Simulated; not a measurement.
# In8Eu2, PBE: a self-consistent calculation at fixed positions

Program: an electronic-structure code (development build), plane waves with its own PAW datasets. The cell matches entry 8103656 of the Crystallography Open Database, at 1.024 times its volume per atom.

## Input

Lengths are in Å, energies in eV and positions fractional. Keys for the starting density, mixing and convergence are left out.

```yaml
crystal:
  lattice:
    - [6.01134978, 2.56974116, 0.0]
    - [6.01134978, -2.56974116, 0.0]
    - [4.13290377, 0.0, -9.04371491]
  atoms:
    - { symbol: In, position: [0.1536, 0.1536, 0.6534] }
    - { symbol: In, position: [0.8464, 0.8464, 0.3466] }
    - { symbol: In, position: [0.4227, 0.4227, 0.4242] }
    - { symbol: In, position: [0.5773, 0.5773, 0.5758] }
    - { symbol: In, position: [0.4382, 0.4382, 0.8966] }
    - { symbol: In, position: [0.5618, 0.5618, 0.1034] }
    - { symbol: Eu, position: [0.1651, 0.1651, 0.2932] }
    - { symbol: Eu, position: [0.8349, 0.8349, 0.7068] }
    - { symbol: In, position: [0.1546, 0.1546, 0.9487] }
    - { symbol: In, position: [0.8454, 0.8454, 0.0513] }
kpoints:
  mp_grid: { grid: [4, 4, 2], shift: [0.5, 0.5, 0.0] }
magnetization:
  spin_polarized: true
scf:
  occupations: { method: fermi_dirac, width: 0.0558 }
hamiltonian:
  pseudopotentials: { kind: paw }
  xc: pbe
basis:
  ecutwfc: 420
```

## Result

- Free energy: -62318.6520 eV per cell, -6231.8652 eV per atom (its zero depends on the PAW datasets)
- Energy extrapolated to zero smearing: -62318.6291 eV per cell
- Valence electrons: 138
- k-points at the start of the run: 12
- Spin: collinear
- Total spin moment of the cell: about 14.0 μB

Electrons near each atom are the smooth valence density's integral over a sphere (radii in Å: In 1.40, Eu 1.40). The spheres may overlap, only waves up to 11 Å⁻¹ are summed, and the values aren't ionic charges. The spin moments are the program's own, from other spheres that don't overlap.

| Atom | Electrons | Spin moment, μB |
|---|---|---|
| In 1 | 11.47 | -0.01 |
| In 2 | 11.47 | -0.01 |
| In 3 | 11.53 | -0.01 |
| In 4 | 11.53 | -0.01 |
| In 5 | 11.46 | -0.01 |
| In 6 | 11.46 | -0.01 |
| Eu 7 | 14.76 | 6.88 |
| Eu 8 | 14.76 | 6.88 |
| In 9 | 11.45 | 0.00 |
| In 10 | 11.45 | 0.00 |

Long-wave Fourier components of the smooth valence density, as its integral over the cell times exp(-iG·r), in electrons:

| h k l | d, Å | Re | Im |
|---|---|---|---|
| 0 0 1 | 9.044 | -1.51 | 0.00 |
| 1 1 1 | 5.886 | 0.48 | 0.00 |
| 1 1 0 | 5.468 | -1.20 | 0.00 |
| 1 0 0 | 4.651 | -0.53 | 0.00 |
| 0 1 0 | 4.651 | -0.53 | 0.00 |
| 1 1 2 | 4.530 | -4.17 | 0.00 |
| 0 0 2 | 4.522 | 4.07 | 0.00 |
| 1 0 1 | 4.470 | -0.45 | 0.00 |
| 0 1 1 | 4.470 | -0.45 | 0.00 |
| 1 1 -1 | 4.000 | 2.77 | 0.00 |
| 1 0 -1 | 3.868 | 3.51 | 0.00 |
| 0 1 -1 | 3.868 | 3.51 | 0.00 |
| 0 1 2 | 3.573 | -0.47 | 0.00 |
| 1 0 2 | 3.573 | -0.47 | 0.00 |

This state isn't known to be the ground state.
